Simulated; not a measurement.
# Zr8In4, PBE: a self-consistent calculation at fixed positions

Program: an electronic-structure code (development build), plane waves with its own PAW datasets. The cell is a known structure type with other elements put in, then strained and with its atoms displaced. It was generated, and needn't be a real material.

## Input

Lengths are in Å, energies in eV and positions fractional. Keys for the starting density, mixing and convergence are left out.

```yaml
crystal:
  lattice:
    - [6.727081, -0.002829, 0.052732]
    - [-0.002089, 4.925595, 0.009184]
    - [0.072411, 0.017082, 9.128943]
  atoms:
    - { symbol: Zr, position: [0.023533, 0.270182, 0.677428] }
    - { symbol: Zr, position: [0.456969, 0.763156, 0.207873] }
    - { symbol: Zr, position: [0.567933, 0.212332, 0.802139] }
    - { symbol: Zr, position: [0.958346, 0.768406, 0.310154] }
    - { symbol: In, position: [0.226807, 0.274892, 0.409795] }
    - { symbol: In, position: [0.293885, 0.761937, 0.9062] }
    - { symbol: In, position: [0.766782, 0.234166, 0.122683] }
    - { symbol: In, position: [0.744922, 0.773652, 0.619203] }
    - { symbol: Zr, position: [0.180616, 0.260803, 0.074294] }
    - { symbol: Zr, position: [0.318396, 0.783631, 0.57031] }
    - { symbol: Zr, position: [0.685543, 0.296195, 0.438434] }
    - { symbol: Zr, position: [0.81923, 0.759218, 0.961153] }
kpoints:
  mp_grid: { grid: [3, 4, 2], shift: [0.0, 0.0, 0.5] }
magnetization:
  spin_polarized: false
scf:
  occupations: { method: fermi_dirac }
  lower_state_search: "off"
hamiltonian:
  pseudopotentials: { kind: paw }
  xc: pbe
basis:
  ecutwfc: 420
```

## Result

- Free energy: -55861.7264 eV per cell, -4655.1439 eV per atom (its zero depends on the PAW datasets)
- Energy extrapolated to zero smearing: -55861.4395 eV per cell
- Valence electrons: 148
- k-points at the start of the run: 12
- Spin: not polarised

Electrons near each atom are the smooth valence density's integral over a sphere (radii in Å: Zr 1.40, In 1.40). The spheres may overlap, only waves up to 11 Å⁻¹ are summed, and the values aren't ionic charges.

| Atom | Electrons |
|---|---|
| Zr 1 | 9.89 |
| Zr 2 | 9.85 |
| Zr 3 | 9.87 |
| Zr 4 | 9.87 |
| In 5 | 11.69 |
| In 6 | 11.61 |
| In 7 | 11.71 |
| In 8 | 11.67 |
| Zr 9 | 9.91 |
| Zr 10 | 9.93 |
| Zr 11 | 9.94 |
| Zr 12 | 9.92 |

Long-wave Fourier components of the smooth valence density, as its integral over the cell times exp(-iG·r), in electrons:

| h k l | d, Å | Re | Im |
|---|---|---|---|
| 0 0 1 | 9.128 | -2.47 | -2.26 |
| 1 0 0 | 6.726 | 0.55 | 3.26 |
| 1 0 1 | 5.456 | -2.34 | -3.23 |
| 1 0 -1 | 5.375 | 0.55 | 4.92 |
| 0 1 0 | 4.926 | 3.75 | 0.47 |
| 0 0 2 | 4.564 | 7.77 | -5.25 |
| 0 1 1 | 4.341 | -2.50 | 6.02 |
| 0 1 -1 | 4.328 | 8.65 | 0.12 |
| 1 -1 0 | 3.976 | -4.22 | 7.59 |
| 1 1 0 | 3.972 | -0.97 | -4.75 |
| 1 0 2 | 3.805 | 12.7 | -9.06 |
| 1 0 -2 | 3.749 | -8.57 | -1.24 |
| 1 1 1 | 3.659 | 5.70 | -0.69 |
| 1 -1 1 | 3.653 | -6.92 | -1.68 |

This state isn't known to be the ground state.
